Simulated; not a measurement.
# MgN2Be2, PBE: a self-consistent calculation at fixed positions

Program: an electronic-structure code (development build), plane waves with its own PAW datasets. The cell is a crystal's, with a point defect. It was generated, and needn't be a real material.

## Input

Lengths are in Å, energies in eV and positions fractional. Keys for the starting density, mixing and convergence are left out.

```yaml
crystal:
  lattice:
    - [1.456387, 2.585538, -0.025533]
    - [-1.590954, 2.66323, -0.008936]
    - [-0.028575, -0.034263, 5.037588]
  atoms:
    - { symbol: Mg, position: [0.992137, 0.012122, 0.000167] }
    - { symbol: "N", position: [0.291675, 0.357341, 0.263596] }
    - { symbol: Be, position: [0.650535, 0.69763, 0.737638] }
    - { symbol: Be, position: [0.377257, 0.276159, 0.639086] }
    - { symbol: "N", position: [0.747645, 0.647116, 0.384002] }
kpoints:
  mp_grid: { grid: [7, 7, 4], shift: [0.5, 0.0, 0.5] }
magnetization:
  spin_polarized: false
scf:
  occupations: { method: fermi_dirac }
  lower_state_search: "off"
hamiltonian:
  pseudopotentials: { kind: paw }
  xc: pbe
basis:
  ecutwfc: 420
```

## Result

- Free energy: -2870.2083 eV per cell, -574.0417 eV per atom (its zero depends on the PAW datasets)
- Energy extrapolated to zero smearing: -2870.1801 eV per cell
- Valence electrons: 24
- k-points at the start of the run: 98
- Spin: not polarised

Electrons near each atom are the smooth valence density's integral over a sphere (radii in Å: Mg 1.40, N 1.02, Be 1.31). The spheres may overlap, only waves up to 11 Å⁻¹ are summed, and the values aren't ionic charges.

| Atom | Electrons |
|---|---|
| Mg 1 | 9.75 |
| N 2 | 4.92 |
| Be 3 | 3.07 |
| Be 4 | 2.79 |
| N 5 | 4.83 |

Long-wave Fourier components of the smooth valence density, as the integral over the cell of the density times exp(-iG·r), in electrons:

| h k l | d, Å | Re | Im |
|---|---|---|---|
| 0 0 1 | 5.037 | 4.15 | -4.67 |
| 0 1 0 | 2.693 | 2.93 | -0.49 |
| 1 1 0 | 2.622 | 2.17 | 0.37 |
| 1 0 0 | 2.576 | 5.14 | 0.40 |
| 0 0 2 | 2.518 | 3.47 | 2.89 |
| 0 1 1 | 2.378 | 6.88 | 0.83 |
| 0 1 -1 | 2.372 | 8.35 | -4.31 |
| 1 1 -1 | 2.339 | 6.86 | -1.78 |
| 1 1 1 | 2.312 | 8.95 | 3.22 |
| 1 0 -1 | 2.309 | 7.34 | -1.84 |
| 1 0 1 | 2.278 | 5.49 | -0.90 |
| 0 1 2 | 1.843 | 5.15 | -0.04 |
| 0 1 -2 | 1.837 | 7.40 | 2.19 |
| 1 1 -2 | 1.829 | 5.44 | -0.18 |

This state isn't known to be the ground state.
